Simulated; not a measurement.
# Hg2Hf6, PBE: a self-consistent calculation at fixed positions

Program: an electronic-structure code (development build), plane waves with its own PAW datasets. The cell is disordered. It was generated, and needn't be a real material.

## Input

Lengths are in Å, energies in eV and positions fractional. Keys for the starting density, mixing and convergence are left out.

```yaml
crystal:
  lattice:
    - [5.493079, 0.127601, -1.049727]
    - [-0.286446, 5.151771, -0.651059]
    - [0.58317, -0.202088, 7.083178]
  atoms:
    - { symbol: Hg, position: [0.10932, 0.280084, 0.716798] }
    - { symbol: Hg, position: [0.284154, 0.310688, 0.375667] }
    - { symbol: Hf, position: [0.090441, 0.890631, 0.067527] }
    - { symbol: Hf, position: [0.576506, 0.063614, 0.946437] }
    - { symbol: Hf, position: [0.564408, 0.647193, 0.207457] }
    - { symbol: Hf, position: [0.79222, 0.185925, 0.371458] }
    - { symbol: Hf, position: [0.027264, 0.745055, 0.562207] }
    - { symbol: Hf, position: [0.585008, 0.512628, 0.713722] }
kpoints:
  mp_grid: { grid: [3, 4, 3], shift: [0.0, 0.0, 0.0] }
magnetization:
  spin_polarized: false
scf:
  occupations: { method: tetrahedron }
  lower_state_search: "off"
hamiltonian:
  pseudopotentials: { kind: paw }
  xc: pbe
basis:
  ecutwfc: 420
```

## Result

- Free energy: -121950.6842 eV per cell, -15243.8355 eV per atom (its zero depends on the PAW datasets)
- Valence electrons: 196
- k-points at the start of the run: 19
- Spin: not polarised

Electrons near each atom are the smooth valence density's integral over a sphere (radii in Å: Hg 1.40, Hf 1.40). The spheres may overlap, only waves up to 11 Å⁻¹ are summed, and the values aren't ionic charges.

| Atom | Electrons |
|---|---|
| Hg 1 | 18.81 |
| Hg 2 | 18.90 |
| Hf 3 | 23.78 |
| Hf 4 | 23.91 |
| Hf 5 | 23.86 |
| Hf 6 | 24.07 |
| Hf 7 | 23.86 |
| Hf 8 | 23.90 |

Long-wave Fourier components of the smooth valence density, as its integral over the cell times exp(-iG·r), in electrons:

| h k l | d, Å | Re | Im |
|---|---|---|---|
| 0 0 1 | 6.979 | -10.0 | -4.90 |
| 1 0 0 | 5.560 | -3.44 | 9.22 |
| 0 1 0 | 5.134 | 0.74 | -5.42 |
| 1 0 -1 | 4.602 | -30.9 | -4.95 |
| 0 1 -1 | 4.491 | 28.9 | 29.9 |
| 1 0 1 | 4.133 | -20.4 | 6.43 |
| 0 1 1 | 3.853 | 37.6 | 2.26 |
| 1 -1 0 | 3.821 | 23.5 | -7.76 |
| 1 1 0 | 3.725 | 26.6 | 7.99 |
| 1 1 -1 | 3.579 | 0.44 | 6.66 |
| 0 0 2 | 3.490 | -6.00 | -6.48 |
| 1 -1 1 | 3.414 | 5.14 | -7.24 |
| 1 -1 -1 | 3.292 | -23.1 | -3.69 |
| 0 1 -2 | 3.127 | -7.83 | -3.23 |

This state isn't known to be the ground state.
